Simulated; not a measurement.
# TiP2Mn2, PBE +U: a self-consistent calculation at fixed positions

Program: an electronic-structure code (development build), plane waves with its own PAW datasets. The cell is a known structure type with other elements put in, at an estimated volume. It was generated, and needn't be a real material.

## Input

Lengths are in Å, energies in eV and positions fractional. Keys for the starting density, mixing and convergence are left out.

```yaml
crystal:
  lattice:
    - [1.931725, 3.345843, 0.0]
    - [-1.931725, 3.345843, 0.0]
    - [0.0, 0.0, 6.559378]
  atoms:
    - { symbol: Ti, position: [0.0, 0.0, 0.0], spin: 1, spin_axis: [1.0, 0.0, 0.0] }
    - { symbol: P, position: [0.3333, 0.3334, 0.26] }
    - { symbol: P, position: [0.6667, 0.6666, 0.74] }
    - { symbol: Mn, position: [0.3333, 0.3334, 0.62], spin: 4.5, spin_axis: [-0.5, 0.86602, 0.0] }
    - { symbol: Mn, position: [0.6667, 0.6666, 0.38], spin: 4.5, spin_axis: [-0.49999, -0.86603, 0.0] }
kpoints:
  mp_grid: { grid: [5, 5, 3], shift: [0.0, 0.0, 0.0] }
magnetization:
  noncollinear: true
  spin_orbit: false
scf:
  occupations: { method: fermi_dirac, width: 0.1107 }
hamiltonian:
  pseudopotentials: { kind: paw }
  xc: pbe
  hubbard:
    projectors: all-electron-ortho-atomic
    sites:
      - { species: Mn, l: d, u_eff: 2.91 }
      - { species: Ti, l: d, u_eff: 1.06 }
basis:
  ecutwfc: 420
```

## Result

- Free energy: -11806.8056 eV per cell, -2361.3611 eV per atom (its zero depends on the PAW datasets)
- Energy extrapolated to zero smearing: -11806.7505 eV per cell
- Valence electrons: 52
- k-points at the start of the run: 75
- Spin: spinor wavefunctions
- Total spin moment of the cell: about (-1.4, 0.0, 0.0) μB

Electrons near each atom are the smooth valence density's integral over a sphere (radii in Å: Ti 1.40, P 1.39, Mn 1.40). The spheres may overlap, only waves up to 11 Å⁻¹ are summed, and the values aren't ionic charges. The spin moments are the program's own, under a smooth weight round each atom that overlaps its neighbours', so an atom can show some of a neighbour's spin and they needn't add up to the total.

| Atom | Electrons | Spin moment (x, y, z), μB |
|---|---|---|
| Ti 1 | 10.54 | 0.97, 0.00, 0.00 |
| P 2 | 4.91 | -0.05, -0.06, 0.00 |
| P 3 | 4.91 | -0.05, 0.06, 0.00 |
| Mn 4 | 14.58 | -1.18, 3.40, 0.00 |
| Mn 5 | 14.58 | -1.18, -3.40, 0.00 |

Eigenvalues of the Hubbard occupation matrices (spin and orbital together):

- Ti 1 3d: 0.08 0.10 0.10 0.22 0.22 0.23 0.23 0.50 0.57 0.58
- Mn 4 3d: 0.12 0.12 0.17 0.17 0.20 0.95 0.95 0.96 0.97 0.97
- Mn 5 3d: 0.12 0.12 0.17 0.17 0.20 0.95 0.95 0.96 0.97 0.97

Long-wave Fourier components of the smooth valence density, as its integral over the cell times exp(-iG·r), in electrons:

| h k l | d, Å | Re | Im |
|---|---|---|---|
| 0 0 1 | 6.559 | -9.91 | 0.00 |
| 0 1 0 | 3.346 | -5.44 | 0.00 |
| 1 0 0 | 3.346 | -5.42 | 0.00 |
| 1 1 0 | 3.346 | -5.42 | 0.00 |
| 0 0 2 | 3.280 | 4.81 | 0.00 |
| 0 1 1 | 2.981 | 24.0 | 0.00 |
| 0 1 -1 | 2.981 | 5.73 | 0.00 |
| 1 0 1 | 2.981 | 24.0 | 0.00 |
| 1 0 -1 | 2.981 | 5.72 | 0.00 |
| 1 1 1 | 2.981 | 5.72 | 0.00 |
| 1 1 -1 | 2.981 | 24.0 | 0.00 |
| 0 1 2 | 2.342 | -8.67 | 0.00 |
| 0 1 -2 | 2.342 | 20.8 | 0.00 |
| 1 0 2 | 2.342 | -8.67 | 0.00 |

This state isn't known to be the ground state.
